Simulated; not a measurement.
# Pt3KI, PBE0: a self-consistent calculation at fixed positions

Program: an electronic-structure code (development build), plane waves with its own PAW datasets. The system is an isolated atom, molecule or cluster in a periodic box.

## Input

Lengths are in Å, energies in eV and positions fractional. Keys for the starting density, mixing and convergence are left out.

```yaml
crystal:
  lattice:
    - [16.733821, 0.0, 0.0]
    - [0.0, 16.733821, 0.0]
    - [0.0, 0.0, 16.733821]
  atoms:
    - { symbol: Pt, position: [0.5, 0.5, 0.5] }
    - { symbol: K, position: [0.432456847, 0.473733218, 0.648336959] }
    - { symbol: Pt, position: [0.364913694, 0.447466437, 0.5] }
    - { symbol: I, position: [0.620076716, 0.473733218, 0.442313405] }
    - { symbol: Pt, position: [0.740153433, 0.447466437, 0.5] }
kpoints:
  mp_grid: { grid: [1, 1, 1], shift: [0, 0, 0] }
magnetization:
  spin_polarized: false
scf:
  occupations: { method: fermi_dirac, width: 0.0193 }
hamiltonian:
  pseudopotentials: { kind: paw }
  xc: pbe0
basis:
  ecutwfc: 420
```

## Result

- Free energy: -46614.8558 eV per cell, -9322.9712 eV per atom (its zero depends on the PAW datasets)
- Valence electrons: 80
- k-points at the start of the run: 1
- Spin: not polarised

Electrons near each atom are the smooth valence density's integral over a sphere (radii in Å: Pt 1.40, K 1.40, I 1.40). The spheres may overlap, only waves up to 11 Å⁻¹ are summed, and the values aren't ionic charges.

| Atom | Electrons |
|---|---|
| Pt 1 | 17.20 |
| K 2 | 7.93 |
| Pt 3 | 16.88 |
| I 4 | 15.52 |
| Pt 5 | 17.05 |

Long-wave Fourier components of the smooth valence density, as its integral over the cell times exp(-iG·r), in electrons:

| h k l | d, Å | Re | Im |
|---|---|---|---|
| 0 0 1 | 16.734 | -74.1 | 0.75 |
| 0 1 0 | 16.734 | -76.2 | -15.6 |
| 1 0 0 | 16.734 | -50.6 | 12.3 |
| 0 1 1 | 11.833 | 70.7 | 13.9 |
| 0 1 -1 | 11.833 | 70.4 | 15.4 |
| 1 0 1 | 11.833 | 52.6 | -14.5 |
| 1 0 -1 | 11.833 | 39.3 | -10.9 |
| 1 1 0 | 11.833 | 51.3 | -4.41 |
| 1 -1 0 | 11.833 | 46.0 | -19.1 |
| 1 1 1 | 9.661 | -53.6 | 6.13 |
| 1 1 -1 | 9.661 | -40.2 | 4.88 |
| 1 -1 1 | 9.661 | -47.5 | 21.5 |
| 1 -1 -1 | 9.661 | -35.3 | 15.9 |
| 0 0 2 | 8.367 | 60.3 | 2.74 |

This state isn't known to be the ground state.
